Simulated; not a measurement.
# Ni3Au, PBE: a self-consistent calculation at fixed positions

Program: an electronic-structure code (development build), plane waves with its own PAW datasets. The cell is a known structure type with other elements put in, then strained and with its atoms displaced. It was generated, and needn't be a real material.

## Input

Lengths are in Å, energies in eV and positions fractional. Keys for the starting density, mixing and convergence are left out.

```yaml
crystal:
  lattice:
    - [3.972997, -0.030333, 0.030983]
    - [-0.030333, 3.986948, -0.06274]
    - [0.030983, -0.06274, 3.938896]
  atoms:
    - { symbol: Ni, position: [0.001869, 0.503661, 0.508082] }
    - { symbol: Ni, position: [0.513442, 0.007418, 0.487734] }
    - { symbol: Ni, position: [0.504553, 0.484587, 0.995905] }
    - { symbol: Au, position: [0.990243, 0.002657, 0.999205] }
kpoints:
  mp_grid: { grid: [5, 5, 5], shift: [0.5, 0.5, 0.0] }
magnetization:
  spin_polarized: false
scf:
  occupations: { method: fermi_dirac }
  lower_state_search: "off"
hamiltonian:
  pseudopotentials: { kind: paw }
  xc: pbe
basis:
  ecutwfc: 420
```

## Result

- Free energy: -30667.1491 eV per cell, -7666.7873 eV per atom (its zero depends on the PAW datasets)
- Energy extrapolated to zero smearing: -30666.9855 eV per cell
- Valence electrons: 73
- k-points at the start of the run: 63
- Spin: not polarised

Electrons near each atom are the smooth valence density's integral over a sphere (radii in Å: Ni 1.38, Au 1.40). The spheres may overlap, only waves up to 11 Å⁻¹ are summed, and the values aren't ionic charges.

| Atom | Electrons |
|---|---|
| Ni 1 | 17.20 |
| Ni 2 | 17.22 |
| Ni 3 | 17.21 |
| Au 4 | 17.76 |

Long-wave Fourier components of the smooth valence density, as its integral over the cell times exp(-iG·r), in electrons:

| h k l | d, Å | Re | Im |
|---|---|---|---|
| 0 1 0 | 3.985 | -0.86 | -2.07 |
| 1 0 0 | 3.972 | -0.89 | 2.42 |
| 0 0 1 | 3.937 | -0.89 | 0.06 |
| 0 1 -1 | 2.846 | -1.97 | 0.82 |
| 1 -1 0 | 2.834 | -2.24 | -0.44 |
| 1 0 1 | 2.818 | -2.13 | 1.49 |
| 1 1 0 | 2.793 | -2.09 | 3.56 |
| 1 0 -1 | 2.775 | -2.35 | -1.29 |
| 0 1 1 | 2.758 | -2.15 | -3.08 |
| 1 -1 1 | 2.338 | 44.0 | -0.44 |
| 1 1 -1 | 2.290 | 43.1 | -1.38 |
| 1 1 1 | 2.266 | 42.9 | -0.10 |
| 1 -1 -1 | 2.265 | 42.8 | -1.72 |
| 0 2 0 | 1.993 | 38.1 | 0.33 |

This state isn't known to be the ground state.
